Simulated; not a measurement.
# GaNb4S8, PBE: a self-consistent calculation at fixed positions

Program: an electronic-structure code (development build), plane waves with its own PAW datasets. The cell is strained, with displaced atoms. It was generated, and needn't be a real material.

## Input

Lengths are in Å, energies in eV and positions fractional. Keys for the starting density, mixing and convergence are left out.

```yaml
crystal:
  lattice:
    - [0.02723, 5.19044, 4.950221]
    - [4.994166, 0.01773, 4.95972]
    - [5.019585, 5.225359, -0.007689]
  atoms:
    - { symbol: Ga, position: [0.987021, 0.005715, 0.001601] }
    - { symbol: Nb, position: [0.618303, 0.604377, 0.609201] }
    - { symbol: Nb, position: [0.171569, 0.597612, 0.638588] }
    - { symbol: Nb, position: [0.603167, 0.595207, 0.174564] }
    - { symbol: Nb, position: [0.574534, 0.205605, 0.606524] }
    - { symbol: S, position: [0.33011, 0.419188, 0.396626] }
    - { symbol: S, position: [0.879427, 0.371595, 0.371877] }
    - { symbol: S, position: [0.339701, 0.382836, 0.917176] }
    - { symbol: S, position: [0.373294, 0.877962, 0.390536] }
    - { symbol: S, position: [0.853409, 0.843276, 0.919773] }
    - { symbol: S, position: [0.407949, 0.908363, 0.840136] }
    - { symbol: S, position: [0.880825, 0.863917, 0.376951] }
    - { symbol: S, position: [0.828941, 0.407209, 0.903596] }
kpoints:
  mp_grid: { grid: [3, 3, 3], shift: [0.0, 0.0, 0.5] }
magnetization:
  spin_polarized: false
scf:
  occupations: { method: fermi_dirac }
  lower_state_search: "off"
hamiltonian:
  pseudopotentials: { kind: paw }
  xc: pbe
basis:
  ecutwfc: 420
```

## Result

- Free energy: -29219.6344 eV per cell, -2247.6642 eV per atom (its zero depends on the PAW datasets)
- Energy extrapolated to zero smearing: -29219.5247 eV per cell
- Valence electrons: 113
- k-points at the start of the run: 14
- Spin: not polarised

Electrons near each atom are the smooth valence density's integral over a sphere (radii in Å: Ga 1.40, Nb 1.40, S 1.32). The spheres may overlap, only waves up to 11 Å⁻¹ are summed, and the values aren't ionic charges.

| Atom | Electrons |
|---|---|
| Ga 1 | 12.29 |
| Nb 2 | 11.40 |
| Nb 3 | 11.68 |
| Nb 4 | 11.65 |
| Nb 5 | 11.59 |
| S 6 | 5.88 |
| S 7 | 5.54 |
| S 8 | 5.46 |
| S 9 | 5.47 |
| S 10 | 5.47 |
| S 11 | 5.46 |
| S 12 | 5.42 |
| S 13 | 5.55 |

Long-wave Fourier components of the smooth valence density, as the integral over the cell of the density times exp(-iG·r), in electrons:

| h k l | d, Å | Re | Im |
|---|---|---|---|
| 0 0 1 | 5.853 | -6.61 | 10.5 |
| 1 1 1 | 5.842 | -8.84 | -11.5 |
| 0 1 0 | 5.815 | -13.4 | 9.77 |
| 1 0 0 | 5.801 | -9.49 | 10.2 |
| 1 0 1 | 5.199 | 22.0 | 0.72 |
| 0 1 1 | 4.993 | 17.9 | -0.82 |
| 1 1 0 | 4.959 | 15.1 | 1.15 |
| 1 1 2 | 3.620 | 10.6 | -0.86 |
| 0 1 -1 | 3.594 | 11.4 | 1.44 |
| 1 -1 0 | 3.583 | 12.9 | -1.73 |
| 2 1 1 | 3.582 | 11.0 | 6.67 |
| 1 2 1 | 3.519 | 11.7 | 3.13 |
| 1 0 -1 | 3.518 | 10.1 | 4.92 |
| 1 0 2 | 3.121 | 15.0 | 13.9 |

This state isn't known to be the ground state.
